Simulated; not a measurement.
# LiRhF6, PBE +U with spin-orbit coupling: a self-consistent calculation at fixed positions

Program: an electronic-structure code (development build), plane waves with its own PAW datasets. The cell matches entry 1531406 of the Crystallography Open Database, at 0.992 times its volume per atom.

## Input

Lengths are in Å, energies in eV and positions fractional. Keys for the starting density, mixing and convergence are left out.

```yaml
crystal:
  lattice:
    - [2.502999, 4.335317, 0.0]
    - [-2.502999, 4.335317, 0.0]
    - [0.0, -2.890212, 4.506831]
  atoms:
    - { symbol: Li, position: [0.5, 0.5, 0.5] }
    - { symbol: Rh, position: [0.0, 0.0, 0.0], spin: 1, spin_axis: [-0.81849, -0.57387, -0.02726] }
    - { symbol: F, position: [0.2352, 0.8902, 0.7615] }
    - { symbol: F, position: [0.6361, 0.2352, 0.7615] }
    - { symbol: F, position: [0.8902, 0.6361, 0.7615] }
    - { symbol: F, position: [0.7648, 0.1098, 0.2385] }
    - { symbol: F, position: [0.3639, 0.7648, 0.2385] }
    - { symbol: F, position: [0.1098, 0.3639, 0.2385] }
kpoints:
  mp_grid: { grid: [4, 4, 4], shift: [0.0, 0.0, 0.5] }
magnetization:
  noncollinear: true
  spin_orbit: true
scf:
  occupations: { method: fermi_dirac }
hamiltonian:
  pseudopotentials: { kind: paw_fr }
  xc: pbe
  hubbard:
    sites: [{ species: Rh, l: d, u_eff: 3.02 }]
    projectors: all-electron-ortho-atomic
basis:
  ecutwfc: 420
```

## Result

- Free energy: -11455.2080 eV per cell, -1431.9010 eV per atom (its zero depends on the PAW datasets)
- Energy extrapolated to zero smearing: -11455.1970 eV per cell
- Valence electrons: 62
- k-points at the start of the run: 32
- Spin: spinor wavefunctions
- Total spin moment of the cell: about (0.0, 0.0, -1.9) μB

Electrons near each atom are the smooth valence density's integral over a sphere (radii in Å: Li 1.40, Rh 1.40, F 0.96). The spheres may overlap, only waves up to 11 Å⁻¹ are summed, and the values aren't ionic charges. The spin moments are the program's own, under a smooth weight round each atom that overlaps its neighbours', so an atom can show some of a neighbour's spin and they needn't add up to the total.

| Atom | Electrons | Spin moment (x, y, z), μB |
|---|---|---|
| Li 1 | 3.29 | 0.00, 0.00, -0.02 |
| Rh 2 | 17.58 | 0.00, 0.01, -1.06 |
| F 3 | 6.70 | -0.01, -0.01, -0.21 |
| F 4 | 6.70 | 0.01, 0.00, -0.21 |
| F 5 | 6.70 | 0.00, 0.01, -0.21 |
| F 6 | 6.70 | -0.01, -0.01, -0.21 |
| F 7 | 6.70 | 0.01, 0.00, -0.21 |
| F 8 | 6.70 | 0.00, 0.01, -0.21 |

Eigenvalues of the Hubbard occupation matrices (spin and orbital together):

- Rh 2 4d: 0.43 0.45 0.46 0.47 0.47 0.48 0.98 0.99 0.99 0.99

Long-wave Fourier components of the smooth valence density, as its integral over the cell times exp(-iG·r), in electrons:

| h k l | d, Å | Re | Im |
|---|---|---|---|
| 0 0 1 | 4.507 | 13.7 | 0.00 |
| 0 1 0 | 4.128 | 13.0 | 0.00 |
| 1 0 0 | 4.128 | 13.0 | 0.00 |
| 1 1 -1 | 4.128 | 13.0 | 0.00 |
| 0 1 -1 | 3.649 | 18.6 | 0.00 |
| 1 0 -1 | 3.649 | 18.6 | 0.00 |
| 1 1 0 | 3.649 | 18.6 | 0.00 |
| 0 1 1 | 2.666 | 7.19 | 0.00 |
| 1 0 1 | 2.666 | 7.18 | 0.00 |
| 1 1 -2 | 2.666 | 7.19 | 0.00 |
| 1 -1 0 | 2.503 | -3.13 | 0.00 |
| 1 2 -1 | 2.503 | -3.12 | 0.00 |
| 2 1 -1 | 2.503 | -3.13 | 0.00 |
| 0 1 -2 | 2.294 | 5.02 | 0.00 |

This state isn't known to be the ground state.
